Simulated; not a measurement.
# K2La2Ti2O8, r2SCAN: a self-consistent calculation at fixed positions

Program: an electronic-structure code (development build), plane waves with its own PAW datasets. The cell is disordered. It was generated, and needn't be a real material.

## Input

Lengths are in Å, energies in eV and positions fractional. Keys for the starting density, mixing and convergence are left out.

```yaml
crystal:
  lattice:
    - [6.074306, -0.058577, 0.168072]
    - [0.31943, 6.322371, 0.377745]
    - [0.166209, 0.624612, 5.757267]
  atoms:
    - { symbol: K, position: [0.105393, 0.681583, 0.485522] }
    - { symbol: K, position: [0.740456, 0.061073, 0.364634] }
    - { symbol: La, position: [0.488601, 0.072717, 0.876802] }
    - { symbol: La, position: [0.162325, 0.44965, 0.023687] }
    - { symbol: Ti, position: [0.557909, 0.657296, 0.686691] }
    - { symbol: Ti, position: [0.726734, 0.674946, 0.119729] }
    - { symbol: O, position: [0.301574, 0.326112, 0.563266] }
    - { symbol: O, position: [0.4458, 0.828719, 0.292121] }
    - { symbol: O, position: [0.882763, 0.412361, 0.358383] }
    - { symbol: O, position: [0.13385, 0.121623, 0.580712] }
    - { symbol: O, position: [0.856456, 0.839025, 0.770018] }
    - { symbol: O, position: [0.434753, 0.499291, 0.31763] }
    - { symbol: O, position: [0.56142, 0.371362, 0.108606] }
    - { symbol: O, position: [0.573335, 0.362562, 0.53615] }
kpoints:
  mp_grid: { grid: [3, 3, 3], shift: [0.0, 0.5, 0.0] }
magnetization:
  spin_polarized: false
scf:
  occupations: { method: fermi_dirac, width: 0.0283 }
  lower_state_search: "off"
hamiltonian:
  pseudopotentials: { kind: paw }
  xc: r2scan
basis:
  ecutwfc: 500
```

## Result

- Free energy: -25158.4699 eV per cell, -1797.0336 eV per atom (its zero depends on the PAW datasets)
- Energy extrapolated to zero smearing: -25158.4526 eV per cell
- Valence electrons: 112
- k-points at the start of the run: 14
- Spin: not polarised

Electrons near each atom are the smooth valence density's integral over a sphere (radii in Å: K 1.40, La 1.40, Ti 1.40, O 0.95). The spheres may overlap, only waves up to 11 Å⁻¹ are summed, and the values aren't ionic charges.

| Atom | Electrons |
|---|---|
| K 1 | 8.08 |
| K 2 | 8.06 |
| La 3 | 8.27 |
| La 4 | 8.27 |
| Ti 5 | 10.74 |
| Ti 6 | 10.94 |
| O 7 | 5.57 |
| O 8 | 5.59 |
| O 9 | 5.57 |
| O 10 | 5.43 |
| O 11 | 5.55 |
| O 12 | 5.59 |
| O 13 | 5.59 |
| O 14 | 5.59 |

Long-wave Fourier components of the smooth valence density, as its integral over the cell times exp(-iG·r), in electrons:

| h k l | d, Å | Re | Im |
|---|---|---|---|
| 0 1 0 | 6.248 | -17.7 | 5.38 |
| 1 0 0 | 6.064 | -20.5 | 8.35 |
| 0 0 1 | 5.704 | -13.0 | -6.02 |
| 0 1 1 | 4.611 | -1.79 | 14.4 |
| 1 1 0 | 4.427 | -6.31 | 4.21 |
| 1 -1 0 | 4.280 | 14.5 | 2.81 |
| 1 0 1 | 4.260 | 2.97 | 6.54 |
| 1 0 -1 | 4.057 | -10.3 | 5.49 |
| 0 1 -1 | 3.902 | 1.04 | -4.97 |
| 1 1 1 | 3.790 | -16.3 | -4.99 |
| 1 -1 -1 | 3.562 | -2.81 | -14.0 |
| 1 -1 1 | 3.300 | 2.86 | 9.99 |
| 1 1 -1 | 3.263 | -11.0 | 4.32 |
| 0 2 0 | 3.124 | -2.34 | -1.17 |

This state isn't known to be the ground state.
